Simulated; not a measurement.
# Cs2Au2Cl6, PBE: a self-consistent calculation at fixed positions

Program: an electronic-structure code (development build), plane waves with its own PAW datasets. The cell is a known structure type with other elements put in, then strained and with its atoms displaced. It was generated, and needn't be a real material.

## Input

Lengths are in Å, energies in eV and positions fractional. Keys for the starting density, mixing and convergence are left out.

```yaml
crystal:
  lattice:
    - [-0.091922, 5.29915, 5.210285]
    - [5.343155, -0.081832, 5.200194]
    - [5.280621, 5.226526, -0.019298]
  atoms:
    - { symbol: Cs, position: [0.23276, 0.257336, 0.252931] }
    - { symbol: Cs, position: [0.720987, 0.757716, 0.772246] }
    - { symbol: Au, position: [0.510776, 0.503126, 0.500858] }
    - { symbol: Au, position: [0.021798, 0.003291, 0.973241] }
    - { symbol: Cl, position: [0.770069, 0.234433, 0.239855] }
    - { symbol: Cl, position: [0.248809, 0.800519, 0.223199] }
    - { symbol: Cl, position: [0.235345, 0.817469, 0.743658] }
    - { symbol: Cl, position: [0.741402, 0.240592, 0.778404] }
    - { symbol: Cl, position: [0.228961, 0.234622, 0.777136] }
    - { symbol: Cl, position: [0.751189, 0.764344, 0.230325] }
kpoints:
  mp_grid: { grid: [3, 3, 3], shift: [0.0, 0.0, 0.0] }
magnetization:
  spin_polarized: false
scf:
  occupations: { method: fermi_dirac }
  lower_state_search: "off"
hamiltonian:
  pseudopotentials: { kind: paw }
  xc: pbe
basis:
  ecutwfc: 420
```

## Result

- Free energy: -44125.9949 eV per cell, -4412.5995 eV per atom (its zero depends on the PAW datasets)
- Energy extrapolated to zero smearing: -44125.9348 eV per cell
- Valence electrons: 98
- k-points at the start of the run: 14
- Spin: not polarised

Electrons near each atom are the smooth valence density's integral over a sphere (radii in Å: Cs 1.40, Au 1.40, Cl 1.28). The spheres may overlap, only waves up to 11 Å⁻¹ are summed, and the values aren't ionic charges.

| Atom | Electrons |
|---|---|
| Cs 1 | 6.68 |
| Cs 2 | 6.68 |
| Au 3 | 17.52 |
| Au 4 | 17.90 |
| Cl 5 | 6.14 |
| Cl 6 | 6.17 |
| Cl 7 | 6.30 |
| Cl 8 | 6.17 |
| Cl 9 | 6.25 |
| Cl 10 | 6.16 |

Long-wave Fourier components of the smooth valence density, as the integral over the cell of the density times exp(-iG·r), in electrons:

| h k l | d, Å | Re | Im |
|---|---|---|---|
| 1 0 0 | 6.175 | 1.16 | -1.13 |
| 0 1 0 | 6.160 | 6.34 | -0.82 |
| 0 0 1 | 6.066 | 4.42 | 2.67 |
| 1 1 1 | 6.036 | 1.31 | 1.47 |
| 0 1 1 | 5.356 | 31.5 | 2.94 |
| 1 0 1 | 5.302 | 31.0 | -0.94 |
| 1 1 0 | 5.215 | 30.3 | -8.84 |
| 1 -1 0 | 3.824 | 27.8 | -2.75 |
| 1 0 -1 | 3.747 | 26.0 | -2.86 |
| 1 2 1 | 3.726 | 27.4 | -1.98 |
| 0 1 -1 | 3.721 | 26.8 | -3.49 |
| 1 1 2 | 3.715 | 26.5 | 2.38 |
| 2 1 1 | 3.714 | 26.2 | -4.07 |
| 1 -1 -1 | 3.249 | -1.94 | -3.00 |

This state isn't known to be the ground state.
